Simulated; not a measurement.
# Mn2As2Rb2, PBE: a self-consistent calculation at fixed positions

Program: an electronic-structure code (development build), plane waves with its own PAW datasets. The cell is a known structure type with other elements put in, then strained and with its atoms displaced. It was generated, and needn't be a real material.

## Input

Lengths are in Å, energies in eV and positions fractional. Keys for the starting density, mixing and convergence are left out.

```yaml
crystal:
  lattice:
    - [4.123949, -0.178448, 0.020296]
    - [-0.178448, 4.150376, 0.042606]
    - [0.037846, 0.079449, 7.896161]
  atoms:
    - { symbol: Mn, position: [0.982163, 0.972537, 0.002569] }
    - { symbol: Mn, position: [0.511506, 0.475725, 0.994986] }
    - { symbol: As, position: [0.956235, 0.47727, 0.170232] }
    - { symbol: As, position: [0.507773, 0.972688, 0.832867] }
    - { symbol: Rb, position: [0.983696, 0.502806, 0.646867] }
    - { symbol: Rb, position: [0.490274, 0.036529, 0.349663] }
kpoints:
  mp_grid: { grid: [5, 4, 3], shift: [0.0, 0.5, 0.5] }
magnetization:
  spin_polarized: false
scf:
  occupations: { method: fermi_dirac }
  lower_state_search: "off"
hamiltonian:
  pseudopotentials: { kind: paw }
  xc: pbe
basis:
  ecutwfc: 420
```

## Result

- Free energy: -24044.3188 eV per cell, -4007.3865 eV per atom (its zero depends on the PAW datasets)
- Energy extrapolated to zero smearing: -24044.1869 eV per cell
- Valence electrons: 78
- k-points at the start of the run: 30
- Spin: not polarised

Electrons near each atom are the smooth valence density's integral over a sphere (radii in Å: Mn 1.40, As 1.40, Rb 1.40). The spheres may overlap, only waves up to 11 Å⁻¹ are summed, and the values aren't ionic charges.

| Atom | Electrons |
|---|---|
| Mn 1 | 14.59 |
| Mn 2 | 14.63 |
| As 3 | 14.35 |
| As 4 | 14.34 |
| Rb 5 | 7.54 |
| Rb 6 | 7.55 |

Long-wave Fourier components of the smooth valence density, as its integral over the cell times exp(-iG·r), in electrons:

| h k l | d, Å | Re | Im |
|---|---|---|---|
| 0 0 1 | 7.895 | 32.9 | -0.02 |
| 0 1 0 | 4.138 | -0.24 | -0.62 |
| 1 0 0 | 4.112 | -0.50 | 6.34 |
| 0 0 2 | 3.947 | 8.18 | 0.53 |
| 0 1 1 | 3.697 | -3.78 | 11.9 |
| 1 0 1 | 3.664 | 1.02 | -7.93 |
| 0 1 -1 | 3.634 | 4.32 | -9.76 |
| 1 0 -1 | 3.631 | -2.04 | 15.5 |
| 1 -1 0 | 3.051 | -7.70 | -3.84 |
| 0 1 2 | 2.887 | -1.35 | 23.3 |
| 1 0 2 | 2.864 | 2.43 | -24.4 |
| 1 -1 -1 | 2.853 | 18.7 | -1.80 |
| 1 -1 1 | 2.839 | 11.7 | -1.17 |
| 1 0 -2 | 2.832 | -2.40 | 24.6 |

This state isn't known to be the ground state.
